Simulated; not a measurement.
# PrIn2Au2, a composed functional: a self-consistent calculation at fixed positions

Program: an electronic-structure code (development build), plane waves with its own PAW datasets. The cell is a known structure type with other elements put in, then strained and with its atoms displaced. It was generated, and needn't be a real material.

## Input

Lengths are in Å, energies in eV and positions fractional. Keys for the starting density, mixing and convergence are left out.

```yaml
crystal:
  lattice:
    - [-0.021598, 4.515268, -0.041683]
    - [4.484925, -0.021598, 0.019128]
    - [2.209015, 2.29619, -5.389023]
  atoms:
    - { symbol: Pr, position: [0.053277, 0.042337, 0.968214] }
    - { symbol: In, position: [0.41473, 0.479112, 0.149635] }
    - { symbol: In, position: [0.679883, 0.660384, 0.713396] }
    - { symbol: Au, position: [0.778119, 0.206642, 0.481357] }
    - { symbol: Au, position: [0.228781, 0.80285, 0.507581] }
kpoints:
  mp_grid: { grid: [4, 4, 4], shift: [0.0, 0.0, 0.0] }
magnetization:
  spin_polarized: false
scf:
  occupations: { method: tetrahedron }
hamiltonian:
  pseudopotentials: { kind: paw }
  xc: { exchange: r2scan, correlation: pbe }
basis:
  ecutwfc: 500
```

## Result

- Free energy: -44492.1633 eV per cell, -8898.4327 eV per atom (its zero depends on the PAW datasets)
- Valence electrons: 77
- k-points at the start of the run: 36
- Spin: not polarised

Electrons near each atom are the smooth valence density's integral over a sphere (radii in Å: Pr 1.40, In 1.40, Au 1.40). The spheres may overlap, only waves up to 11 Å⁻¹ are summed, and the values aren't ionic charges.

| Atom | Electrons |
|---|---|
| Pr 1 | 10.34 |
| In 2 | 11.75 |
| In 3 | 12.29 |
| Au 4 | 18.11 |
| Au 5 | 18.13 |

Long-wave Fourier components of the smooth valence density, as its integral over the cell times exp(-iG·r), in electrons:

| h k l | d, Å | Re | Im |
|---|---|---|---|
| 0 0 1 | 5.377 | -19.0 | 2.58 |
| 1 0 1 | 4.190 | -10.5 | -3.32 |
| 0 1 0 | 4.152 | 1.84 | 4.47 |
| 1 0 0 | 4.136 | -0.24 | 1.01 |
| 0 1 1 | 4.127 | -16.3 | -0.46 |
| 1 -1 0 | 3.197 | -1.04 | 1.57 |
| 1 1 1 | 3.167 | -3.46 | -6.71 |
| 1 0 2 | 2.833 | 8.80 | 2.81 |
| 0 1 -1 | 2.812 | 2.97 | -5.85 |
| 0 1 2 | 2.789 | 22.0 | 4.30 |
| 1 0 -1 | 2.783 | 5.25 | -7.76 |
| 1 -1 1 | 2.771 | 30.4 | 4.90 |
| 1 1 2 | 2.737 | 28.3 | -0.12 |
| 1 -1 -1 | 2.725 | 22.1 | -1.50 |

This state isn't known to be the ground state.
